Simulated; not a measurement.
# B6P6, r2SCAN: a self-consistent calculation at fixed positions

Program: an electronic-structure code (development build), plane waves with its own PAW datasets. The cell is a known structure type with other elements put in, then strained and with its atoms displaced. It was generated, and needn't be a real material.

## Input

Lengths are in Å, energies in eV and positions fractional. Keys for the starting density, mixing and convergence are left out.

```yaml
crystal:
  lattice:
    - [0.010596, 3.270279, 0.057996]
    - [6.778891, -1.612986, 0.069097]
    - [1.483709, -0.138704, -8.039275]
  atoms:
    - { symbol: B, position: [0.077765, 0.150194, 0.90589] }
    - { symbol: B, position: [0.922056, 0.857402, 0.103298] }
    - { symbol: B, position: [0.627753, 0.249545, 0.57704] }
    - { symbol: B, position: [0.368622, 0.754154, 0.424038] }
    - { symbol: B, position: [0.756314, 0.491355, 0.713667] }
    - { symbol: B, position: [0.273971, 0.509649, 0.279707] }
    - { symbol: P, position: [0.642853, 0.294269, 0.316992] }
    - { symbol: P, position: [0.334614, 0.692443, 0.687032] }
    - { symbol: P, position: [0.643542, 0.31702, 0.955163] }
    - { symbol: P, position: [0.342392, 0.674535, 0.036178] }
    - { symbol: P, position: [0.050563, 0.077915, 0.664207] }
    - { symbol: P, position: [0.956662, 0.925818, 0.337319] }
kpoints:
  mp_grid: { grid: [6, 3, 3], shift: [0.0, 0.0, 0.5] }
magnetization:
  spin_polarized: false
scf:
  occupations: { method: fermi_dirac }
  lower_state_search: "off"
hamiltonian:
  pseudopotentials: { kind: paw }
  xc: r2scan
basis:
  ecutwfc: 500
```

## Result

- Free energy: -5487.4499 eV per cell, -457.2875 eV per atom (its zero depends on the PAW datasets)
- Energy extrapolated to zero smearing: -5487.3615 eV per cell
- Valence electrons: 48
- k-points at the start of the run: 28
- Spin: not polarised

Electrons near each atom are the smooth valence density's integral over a sphere (radii in Å: B 1.15, P 1.39). The spheres may overlap, only waves up to 11 Å⁻¹ are summed, and the values aren't ionic charges.

| Atom | Electrons |
|---|---|
| B 1 | 2.65 |
| B 2 | 2.54 |
| B 3 | 2.72 |
| B 4 | 2.68 |
| B 5 | 2.61 |
| B 6 | 2.52 |
| P 7 | 4.45 |
| P 8 | 4.51 |
| P 9 | 4.57 |
| P 10 | 4.45 |
| P 11 | 4.58 |
| P 12 | 4.65 |

Long-wave Fourier components of the smooth valence density, as its integral over the cell times exp(-iG·r), in electrons:

| h k l | d, Å | Re | Im |
|---|---|---|---|
| 0 0 1 | 8.056 | -1.06 | 0.18 |
| 0 1 0 | 6.689 | -0.80 | -0.36 |
| 0 1 1 | 5.631 | 0.54 | -0.48 |
| 0 1 -1 | 4.769 | -4.57 | 0.39 |
| 0 0 2 | 4.028 | -1.57 | 0.15 |
| 0 1 2 | 3.739 | 4.29 | 0.10 |
| 0 2 0 | 3.345 | -4.48 | -0.40 |
| 0 2 1 | 3.290 | 4.76 | -0.23 |
| 0 1 -2 | 3.220 | -1.54 | -0.29 |
| 1 0 0 | 3.184 | -0.38 | -0.34 |
| 1 -1 0 | 3.166 | 0.09 | -0.14 |
| 1 -1 -1 | 3.024 | 0.71 | 0.64 |
| 1 0 1 | 2.967 | 0.65 | 0.15 |
| 1 0 -1 | 2.956 | 0.60 | -0.36 |

This state isn't known to be the ground state.
